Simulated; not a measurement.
# Gd2Rh2, PBE: a self-consistent calculation at fixed positions

Program: an electronic-structure code (development build), plane waves with its own PAW datasets. The cell matches entry 1523669 of the Crystallography Open Database, at 0.980 times its volume per atom.

## Input

Lengths are in Å, energies in eV and positions fractional. Keys for the starting density, mixing and convergence are left out.

```yaml
crystal:
  lattice:
    - [3.41169769, 0.0, 3.41169769]
    - [0.0, 3.41169769, 0.0]
    - [3.41169769, 0.0, -3.41169769]
  atoms:
    - { symbol: Gd, position: [0.0, 0.0, 0.0], spin: -4.0 }
    - { symbol: Gd, position: [0.5, 0.0, 0.5], spin: 4.0 }
    - { symbol: Rh, position: [0.0, 0.5, 0.5], spin: -2.0 }
    - { symbol: Rh, position: [0.5, 0.5, 0.0], spin: 2.0 }
kpoints:
  mp_grid: { grid: [4, 5, 4], shift: [0.5, 0.0, 0.5] }
magnetization:
  spin_polarized: true
scf:
  occupations: { method: fermi_dirac }
  lower_state_search: "off"
hamiltonian:
  pseudopotentials: { kind: paw }
  xc: pbe
basis:
  ecutwfc: 420
```

## Result

- Free energy: -31473.3470 eV per cell, -7868.3368 eV per atom (its zero depends on the PAW datasets)
- Valence electrons: 70
- Spin: collinear
- Total spin moment of the cell: about 0.0 μB

Electrons near each atom are the smooth valence density's integral over a sphere (radii in Å: Gd 1.40, Rh 1.40). The spheres may overlap, only waves up to 11 Å⁻¹ are summed, and the values aren't ionic charges. The spin moments are the program's own, from other spheres that don't overlap.

| Atom | Electrons | Spin moment, μB |
|---|---|---|
| Gd 1 | 15.89 | -6.95 |
| Gd 2 | 15.89 | 6.95 |
| Rh 3 | 16.27 | 0.00 |
| Rh 4 | 16.27 | 0.00 |

Long-wave Fourier components of the smooth valence density, as its integral over the cell times exp(-iG·r), in electrons:

| h k l | d, Å | Re | Im |
|---|---|---|---|
| 0 1 0 | 3.412 | -0.64 | 0.00 |
| 1 0 1 | 3.412 | -0.65 | 0.00 |
| 1 0 -1 | 3.412 | -0.65 | 0.00 |
| 1 1 1 | 2.412 | 33.9 | 0.00 |
| 1 1 -1 | 2.412 | 33.9 | 0.00 |
| 1 -1 1 | 2.412 | 33.9 | 0.00 |
| 1 -1 -1 | 2.412 | 33.9 | 0.00 |
| 2 0 0 | 2.412 | 33.9 | 0.00 |
| 0 0 2 | 2.412 | 33.9 | 0.00 |
| 2 1 0 | 1.970 | -0.13 | 0.00 |
| 2 -1 0 | 1.970 | -0.13 | 0.00 |
| 0 1 2 | 1.970 | -0.13 | 0.00 |
| 0 1 -2 | 1.970 | -0.13 | 0.00 |
| 0 2 0 | 1.706 | 19.7 | 0.00 |

This state isn't known to be the ground state.
